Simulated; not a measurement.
# TeSi3, r2SCAN: a self-consistent calculation at fixed positions

Program: an electronic-structure code (development build), plane waves with its own PAW datasets. The cell is a known structure type with other elements put in, at an estimated volume. It was generated, and needn't be a real material.

## Input

Lengths are in Å, energies in eV and positions fractional. Keys for the starting density, mixing and convergence are left out.

```yaml
crystal:
  lattice:
    - [0.0, 4.827053, 0.0]
    - [4.827053, 0.0, 0.0]
    - [2.413527, 2.413527, -4.67672]
  atoms:
    - { symbol: Te, position: [0.0, 0.0, 0.0] }
    - { symbol: Si, position: [0.5, 0.5, 0.0] }
    - { symbol: Si, position: [0.25, 0.75, 0.5] }
    - { symbol: Si, position: [0.75, 0.25, 0.5] }
kpoints:
  mp_grid: { grid: [4, 4, 4], shift: [0.0, 0.0, 0.0] }
magnetization:
  spin_polarized: false
scf:
  occupations: { method: fermi_dirac }
  lower_state_search: "off"
hamiltonian:
  pseudopotentials: { kind: paw }
  xc: r2scan
basis:
  ecutwfc: 500
```

## Result

- Free energy: -8906.4744 eV per cell, -2226.6186 eV per atom (its zero depends on the PAW datasets)
- Energy extrapolated to zero smearing: -8906.4262 eV per cell
- Valence electrons: 28
- k-points at the start of the run: 13
- Spin: not polarised

Electrons near each atom are the smooth valence density's integral over a sphere (radii in Å: Te 1.40, Si 1.40). The spheres may overlap, only waves up to 11 Å⁻¹ are summed, and the values aren't ionic charges.

| Atom | Electrons |
|---|---|
| Te 1 | 13.89 |
| Si 2 | 2.62 |
| Si 3 | 2.59 |
| Si 4 | 2.59 |

Long-wave Fourier components of the smooth valence density, as its integral over the cell times exp(-iG·r), in electrons:

| h k l | d, Å | Re | Im |
|---|---|---|---|
| 0 0 1 | 4.677 | 10.2 | 0.00 |
| 0 1 1 | 4.290 | 9.92 | 0.00 |
| 1 0 1 | 4.290 | 9.92 | 0.00 |
| 0 1 0 | 4.290 | 9.92 | 0.00 |
| 1 0 0 | 4.290 | 9.92 | 0.00 |
| 1 -1 0 | 3.413 | 9.10 | 0.00 |
| 1 1 1 | 3.413 | 9.10 | 0.00 |
| 1 1 2 | 2.757 | 10.7 | 0.00 |
| 1 1 0 | 2.757 | 10.7 | 0.00 |
| 1 -1 1 | 2.757 | 10.7 | 0.00 |
| 1 -1 -1 | 2.757 | 10.7 | 0.00 |
| 0 1 2 | 2.619 | 7.68 | 0.00 |
| 1 0 2 | 2.619 | 7.68 | 0.00 |
| 0 1 -1 | 2.619 | 7.68 | 0.00 |

This state isn't known to be the ground state.
